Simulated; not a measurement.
# C2Cl6F6Si2, r2SCAN: a self-consistent calculation at fixed positions

Program: an electronic-structure code (development build), plane waves with its own PAW datasets. The cell is disordered. It was generated, and needn't be a real material.

## Input

Lengths are in Å, energies in eV and positions fractional. Keys for the starting density, mixing and convergence are left out.

```yaml
crystal:
  lattice:
    - [6.851687, -0.470529, -0.007444]
    - [0.137238, 7.202457, 0.719158]
    - [-0.39518, 0.455252, 7.886908]
  atoms:
    - { symbol: C, position: [0.424815, 0.07913, 0.458422] }
    - { symbol: C, position: [0.805171, 0.975345, 0.533176] }
    - { symbol: Cl, position: [0.048003, 0.819958, 0.840454] }
    - { symbol: Cl, position: [0.731055, 0.369928, 0.273779] }
    - { symbol: Cl, position: [0.000403, 0.999387, 0.172905] }
    - { symbol: Cl, position: [0.166314, 0.731251, 0.480526] }
    - { symbol: F, position: [0.738813, 0.14846, 0.924814] }
    - { symbol: F, position: [0.573473, 0.033413, 0.17872] }
    - { symbol: Cl, position: [0.494631, 0.790462, 0.759314] }
    - { symbol: Cl, position: [0.364816, 0.272282, 0.908792] }
    - { symbol: Si, position: [0.88901, 0.402588, 0.661047] }
    - { symbol: Si, position: [0.339061, 0.605117, 0.144483] }
    - { symbol: F, position: [0.084944, 0.215267, 0.431187] }
    - { symbol: F, position: [0.74808, 0.555469, 0.942384] }
    - { symbol: F, position: [0.675887, 0.73762, 0.335403] }
    - { symbol: F, position: [0.020711, 0.374083, 0.028303] }
kpoints:
  mp_grid: { grid: [3, 3, 3], shift: [0.5, 0.0, 0.0] }
magnetization:
  spin_polarized: false
scf:
  occupations: { method: fermi_dirac, width: 0.0253 }
  lower_state_search: "off"
hamiltonian:
  pseudopotentials: { kind: paw }
  xc: r2scan
basis:
  ecutwfc: 500
```

## Result

- Free energy: -13104.7323 eV per cell, -819.0458 eV per atom (its zero depends on the PAW datasets)
- Energy extrapolated to zero smearing: -13104.7009 eV per cell
- Valence electrons: 100
- k-points at the start of the run: 14
- Spin: not polarised

Electrons near each atom are the smooth valence density's integral over a sphere (radii in Å: C 1.06, Cl 1.28, F 0.96, Si 1.40). The spheres may overlap, only waves up to 11 Å⁻¹ are summed, and the values aren't ionic charges.

| Atom | Electrons |
|---|---|
| C 1 | 2.63 |
| C 2 | 2.64 |
| Cl 3 | 5.90 |
| Cl 4 | 5.85 |
| Cl 5 | 5.77 |
| Cl 6 | 5.95 |
| F 7 | 6.45 |
| F 8 | 6.43 |
| Cl 9 | 5.88 |
| Cl 10 | 5.86 |
| Si 11 | 2.07 |
| Si 12 | 2.06 |
| F 13 | 6.51 |
| F 14 | 6.47 |
| F 15 | 6.48 |
| F 16 | 6.47 |

Long-wave Fourier components of the smooth valence density, as its integral over the cell times exp(-iG·r), in electrons:

| h k l | d, Å | Re | Im |
|---|---|---|---|
| 0 0 1 | 7.805 | 10.8 | -8.12 |
| 0 1 0 | 7.146 | 6.94 | -3.07 |
| 1 0 0 | 6.852 | 5.78 | 13.5 |
| 0 1 1 | 5.725 | -12.3 | -13.4 |
| 1 0 -1 | 5.276 | -6.98 | 9.08 |
| 1 -1 0 | 5.051 | -4.67 | 3.83 |
| 1 0 1 | 5.031 | 5.18 | 8.29 |
| 0 1 -1 | 4.909 | -0.30 | -5.49 |
| 1 1 0 | 4.846 | -3.25 | -6.79 |
| 1 -1 -1 | 4.549 | -7.60 | -1.45 |
| 1 1 1 | 4.253 | -4.05 | 6.76 |
| 1 1 -1 | 3.994 | 3.53 | 0.75 |
| 1 -1 1 | 3.988 | -0.33 | -5.56 |
| 0 0 2 | 3.902 | 7.54 | 17.5 |

This state isn't known to be the ground state.
